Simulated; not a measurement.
# Se8Cu4Tb4, PBE: a self-consistent calculation at fixed positions

Program: an electronic-structure code (development build), plane waves with its own PAW datasets. The cell is a known structure type with other elements put in, at an estimated volume. It was generated, and needn't be a real material.

## Input

Lengths are in Å, energies in eV and positions fractional. Keys for the starting density, mixing and convergence are left out.

```yaml
crystal:
  lattice:
    - [6.596431, 0.0, 0.0]
    - [0.0, 7.345613, 0.0]
    - [-0.899126, 0.0, 6.930446]
  atoms:
    - { symbol: Se, position: [0.58427, 0.27451, 0.0001] }
    - { symbol: Se, position: [0.41573, 0.77451, 0.4999] }
    - { symbol: Se, position: [0.41573, 0.72549, 0.9999] }
    - { symbol: Se, position: [0.58427, 0.22549, 0.5001] }
    - { symbol: Se, position: [0.09708, 0.38993, 0.27863] }
    - { symbol: Se, position: [0.90292, 0.88993, 0.22137] }
    - { symbol: Se, position: [0.90292, 0.61007, 0.72137] }
    - { symbol: Se, position: [0.09708, 0.11007, 0.77863] }
    - { symbol: Cu, position: [0.0717, 0.6618, 0.0515] }
    - { symbol: Cu, position: [0.9283, 0.1618, 0.4485] }
    - { symbol: Cu, position: [0.9283, 0.3382, 0.9485] }
    - { symbol: Cu, position: [0.0717, 0.8382, 0.5515] }
    - { symbol: Tb, position: [0.30802, 0.04914, 0.1993] }
    - { symbol: Tb, position: [0.69198, 0.54914, 0.3007] }
    - { symbol: Tb, position: [0.69198, 0.95086, 0.8007] }
    - { symbol: Tb, position: [0.30802, 0.45086, 0.6993] }
kpoints:
  mp_grid: { grid: [3, 3, 3], shift: [0.5, 0.5, 0.0] }
magnetization:
  spin_polarized: false
scf:
  occupations: { method: fermi_dirac }
  lower_state_search: "off"
hamiltonian:
  pseudopotentials: { kind: paw }
  xc: pbe
basis:
  ecutwfc: 420
```

## Result

- Free energy: -110026.6517 eV per cell, -6876.6657 eV per atom (its zero depends on the PAW datasets)
- Energy extrapolated to zero smearing: -110024.9988 eV per cell
- Valence electrons: 280
- k-points at the start of the run: 10
- Spin: not polarised

Electrons near each atom are the smooth valence density's integral over a sphere (radii in Å: Se 1.40, Cu 1.40, Tb 1.40). The spheres may overlap, only waves up to 11 Å⁻¹ are summed, and the values aren't ionic charges.

| Atom | Electrons |
|---|---|
| Se 1 | 15.15 |
| Se 2 | 15.15 |
| Se 3 | 15.15 |
| Se 4 | 15.15 |
| Se 5 | 15.16 |
| Se 6 | 15.16 |
| Se 7 | 15.16 |
| Se 8 | 15.16 |
| Cu 9 | 18.67 |
| Cu 10 | 18.67 |
| Cu 11 | 18.67 |
| Cu 12 | 18.67 |
| Tb 13 | 16.81 |
| Tb 14 | 16.81 |
| Tb 15 | 16.81 |
| Tb 16 | 16.81 |

Long-wave Fourier components of the smooth valence density, as its integral over the cell times exp(-iG·r), in electrons:

| h k l | d, Å | Re | Im |
|---|---|---|---|
| 1 0 0 | 6.542 | 37.7 | 0.00 |
| 0 1 1 | 5.041 | -16.5 | 0.00 |
| 0 1 -1 | 5.041 | -16.5 | 0.00 |
| 1 1 0 | 4.885 | 15.3 | 0.00 |
| 1 -1 0 | 4.885 | -15.3 | 0.00 |
| 1 1 -1 | 4.187 | -1.75 | 0.00 |
| 1 -1 -1 | 4.187 | -1.75 | 0.00 |
| 1 1 1 | 3.824 | -41.9 | 0.00 |
| 1 -1 1 | 3.824 | -41.9 | 0.00 |
| 0 2 0 | 3.673 | -22.4 | 0.00 |
| 0 0 2 | 3.465 | 11.0 | 0.00 |
| 2 0 0 | 3.271 | 39.0 | 0.00 |
| 0 2 1 | 3.245 | 0.08 | 0.00 |
| 0 2 -1 | 3.245 | -0.08 | 0.00 |

This state isn't known to be the ground state.
